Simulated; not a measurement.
# K2, a composed functional: a self-consistent calculation at fixed positions

Program: an electronic-structure code (development build), plane waves with its own PAW datasets. The system is an isolated atom, molecule or cluster in a periodic box.

## Input

Lengths are in Å, energies in eV and positions fractional. Keys for the starting density, mixing and convergence are left out.

```yaml
crystal:
  lattice:
    - [14.178715, 0.0, 0.0]
    - [0.0, 11.127504, 0.0]
    - [0.0, 0.0, 13.390449]
  atoms:
    - { symbol: K, position: [0.208783, 0.738434, 0.239299] }
    - { symbol: K, position: [0.403616, 0.880646, 0.424202] }
kpoints:
  mp_grid: { grid: [1, 1, 1], shift: [0.0, 0.0, 0.0] }
magnetization:
  spin_polarized: false
scf:
  occupations: { method: fermi_dirac }
  lower_state_search: "off"
hamiltonian:
  pseudopotentials: { kind: paw }
  xc: { exchange: r2scan, correlation: pbe }
basis:
  ecutwfc: 500
```

## Result

- Free energy: -3083.7866 eV per cell, -1541.8933 eV per atom (its zero depends on the PAW datasets)
- Energy extrapolated to zero smearing: -3083.7849 eV per cell
- Valence electrons: 18
- k-points at the start of the run: 1
- Spin: not polarised

Electrons near each atom are the smooth valence density's integral over a sphere (radii in Å: K 1.40). The spheres may overlap, only waves up to 11 Å⁻¹ are summed, and the values aren't ionic charges.

| Atom | Electrons |
|---|---|
| K 1 | 7.80 |
| K 2 | 7.80 |

Long-wave Fourier components of the smooth valence density, as its integral over the cell times exp(-iG·r), in electrons:

| h k l | d, Å | Re | Im |
|---|---|---|---|
| 1 0 0 | 14.179 | -4.93 | -13.4 |
| 0 0 1 | 13.390 | -7.10 | -12.6 |
| 0 1 0 | 11.127 | 5.52 | 14.1 |
| 1 0 1 | 9.735 | -4.25 | 5.01 |
| 1 0 -1 | 9.735 | 16.2 | 2.62 |
| 1 1 0 | 8.754 | 6.13 | -5.46 |
| 1 -1 0 | 8.754 | -15.8 | -0.33 |
| 0 1 1 | 8.558 | 5.42 | -6.65 |
| 0 1 -1 | 8.558 | -15.7 | -2.20 |
| 1 1 1 | 7.327 | 0.48 | 0.17 |
| 1 1 -1 | 7.327 | 2.92 | 13.5 |
| 1 -1 1 | 7.327 | 5.43 | 10.1 |
| 1 -1 -1 | 7.327 | 7.23 | -12.2 |
| 2 0 0 | 7.089 | -4.22 | 3.60 |

This state isn't known to be the ground state.
